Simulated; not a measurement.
# Pt7Sb4Sr3, PBE: a self-consistent calculation at fixed positions

Program: an electronic-structure code (development build), plane waves with its own PAW datasets. The cell is a known structure type with other elements put in, then strained and with its atoms displaced. It was generated, and needn't be a real material.

## Input

Lengths are in Å, energies in eV and positions fractional. Keys for the starting density, mixing and convergence are left out.

```yaml
crystal:
  lattice:
    - [0.017993, 4.19471, 0.020419]
    - [8.144712, -2.06282, 0.079781]
    - [-1.807864, 2.051569, -7.845375]
  atoms:
    - { symbol: Pt, position: [0.066454, 0.685375, 0.671824] }
    - { symbol: Pt, position: [0.001923, 0.283742, 0.333295] }
    - { symbol: Sb, position: [0.205003, 0.346243, 0.944692] }
    - { symbol: Sb, position: [0.761818, 0.653469, 0.017914] }
    - { symbol: Pt, position: [0.357014, 0.55666, 0.83351] }
    - { symbol: Pt, position: [0.628543, 0.416878, 0.143234] }
    - { symbol: Sr, position: [0.178224, 0.683938, 0.301906] }
    - { symbol: Sr, position: [0.836104, 0.329189, 0.662393] }
    - { symbol: Pt, position: [0.533903, 0.518638, 0.521226] }
    - { symbol: Sr, position: [0.388026, 0.988819, 0.014995] }
    - { symbol: Sb, position: [0.33256, 0.163447, 0.41949] }
    - { symbol: Sb, position: [0.61546, 0.843921, 0.601423] }
    - { symbol: Pt, position: [0.155157, 0.081375, 0.755087] }
    - { symbol: Pt, position: [0.802165, 0.930699, 0.292357] }
kpoints:
  mp_grid: { grid: [5, 3, 3], shift: [0.0, 0.5, 0.0] }
magnetization:
  spin_polarized: false
scf:
  occupations: { method: fermi_dirac }
  lower_state_search: "off"
hamiltonian:
  pseudopotentials: { kind: paw }
  xc: pbe
basis:
  ecutwfc: 420
```

## Result

- Free energy: -124231.7306 eV per cell, -8873.6950 eV per atom (its zero depends on the PAW datasets)
- Energy extrapolated to zero smearing: -124231.6307 eV per cell
- Valence electrons: 216
- k-points at the start of the run: 23
- Spin: not polarised

Electrons near each atom are the smooth valence density's integral over a sphere (radii in Å: Pt 1.40, Sb 1.40, Sr 1.40). The spheres may overlap, only waves up to 11 Å⁻¹ are summed, and the values aren't ionic charges.

| Atom | Electrons |
|---|---|
| Pt 1 | 17.38 |
| Pt 2 | 17.35 |
| Sb 3 | 14.14 |
| Sb 4 | 13.63 |
| Pt 5 | 17.92 |
| Pt 6 | 17.29 |
| Sr 7 | 8.33 |
| Sr 8 | 8.56 |
| Pt 9 | 17.32 |
| Sr 10 | 8.14 |
| Sb 11 | 13.62 |
| Sb 12 | 13.45 |
| Pt 13 | 17.20 |
| Pt 14 | 17.11 |

Long-wave Fourier components of the smooth valence density, as its integral over the cell times exp(-iG·r), in electrons:

| h k l | d, Å | Re | Im |
|---|---|---|---|
| 0 1 0 | 7.924 | -26.9 | -2.13 |
| 0 0 1 | 7.835 | -13.1 | 7.38 |
| 0 1 -1 | 6.374 | 3.14 | 6.89 |
| 0 1 1 | 5.011 | -29.6 | -9.49 |
| 1 0 0 | 3.999 | -1.48 | -8.03 |
| 1 -1 1 | 3.969 | 2.57 | -8.14 |
| 0 2 0 | 3.962 | 5.91 | -3.75 |
| 0 2 -1 | 3.929 | -13.5 | -1.91 |
| 0 0 2 | 3.917 | -9.82 | 3.59 |
| 0 1 -2 | 3.896 | -42.8 | -9.13 |
| 1 -1 0 | 3.873 | 33.6 | 5.35 |
| 1 0 1 | 3.866 | 27.0 | -4.39 |
| 1 1 0 | 3.329 | -4.02 | -9.48 |
| 1 0 -1 | 3.320 | -29.2 | -4.00 |

This state isn't known to be the ground state.
